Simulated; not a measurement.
# Br6TeCs2, PBE: a self-consistent calculation at fixed positions

Program: an electronic-structure code (development build), plane waves with its own PAW datasets. The cell is a known structure type with other elements put in, then strained and with its atoms displaced. It was generated, and needn't be a real material.

## Input

Lengths are in Å, energies in eV and positions fractional. Keys for the starting density, mixing and convergence are left out.

```yaml
crystal:
  lattice:
    - [-0.007226, 5.262912, 5.408961]
    - [5.454116, -0.17597, 5.577706]
    - [5.458255, 5.435795, -0.18011]
  atoms:
    - { symbol: Br, position: [0.75573, 0.243705, 0.248477] }
    - { symbol: Br, position: [0.242241, 0.75523, 0.239081] }
    - { symbol: Br, position: [0.239766, 0.749824, 0.755823] }
    - { symbol: Br, position: [0.730058, 0.250986, 0.752697] }
    - { symbol: Br, position: [0.24313, 0.263312, 0.745543] }
    - { symbol: Br, position: [0.74806, 0.747973, 0.251768] }
    - { symbol: Te, position: [0.015171, 0.997126, 0.994974] }
    - { symbol: Cs, position: [0.256195, 0.249862, 0.258876] }
    - { symbol: Cs, position: [0.748844, 0.751828, 0.744936] }
kpoints:
  mp_grid: { grid: [3, 3, 3], shift: [0.0, 0.0, 0.5] }
magnetization:
  spin_polarized: false
scf:
  occupations: { method: fermi_dirac, width: 0.0184 }
  lower_state_search: "off"
hamiltonian:
  pseudopotentials: { kind: paw }
  xc: pbe
basis:
  ecutwfc: 420
```

## Result

- Free energy: -35030.2328 eV per cell, -3892.2481 eV per atom (its zero depends on the PAW datasets)
- Energy extrapolated to zero smearing: -35030.2328 eV per cell
- Valence electrons: 76
- k-points at the start of the run: 14
- Spin: not polarised

Electrons near each atom are the smooth valence density's integral over a sphere (radii in Å: Br 1.40, Te 1.40, Cs 1.40). The spheres may overlap, only waves up to 11 Å⁻¹ are summed, and the values aren't ionic charges.

| Atom | Electrons |
|---|---|
| Br 1 | 6.04 |
| Br 2 | 6.08 |
| Br 3 | 6.06 |
| Br 4 | 6.03 |
| Br 5 | 6.02 |
| Br 6 | 6.01 |
| Te 7 | 13.81 |
| Cs 8 | 6.68 |
| Cs 9 | 6.68 |

Long-wave Fourier components of the smooth valence density, as the integral over the cell of the density times exp(-iG·r), in electrons:

| h k l | d, Å | Re | Im |
|---|---|---|---|
| 0 0 1 | 6.476 | 13.7 | 0.47 |
| 0 1 0 | 6.470 | 13.6 | 0.18 |
| 1 0 0 | 6.212 | 13.5 | -1.13 |
| 1 1 1 | 6.202 | 14.0 | -0.54 |
| 1 1 0 | 5.575 | 11.4 | 0.45 |
| 0 1 1 | 5.460 | 11.4 | 0.56 |
| 1 0 1 | 5.429 | 11.5 | -1.31 |
| 0 1 -1 | 4.019 | 11.9 | 0.97 |
| 1 0 -1 | 3.905 | 11.6 | -1.33 |
| 1 2 1 | 3.897 | 11.6 | -0.10 |
| 1 -1 0 | 3.851 | 11.5 | -1.66 |
| 1 1 2 | 3.849 | 11.6 | -1.52 |
| 2 1 1 | 3.772 | 11.4 | -3.36 |
| 1 1 -1 | 3.409 | 11.7 | -1.07 |

This state isn't known to be the ground state.
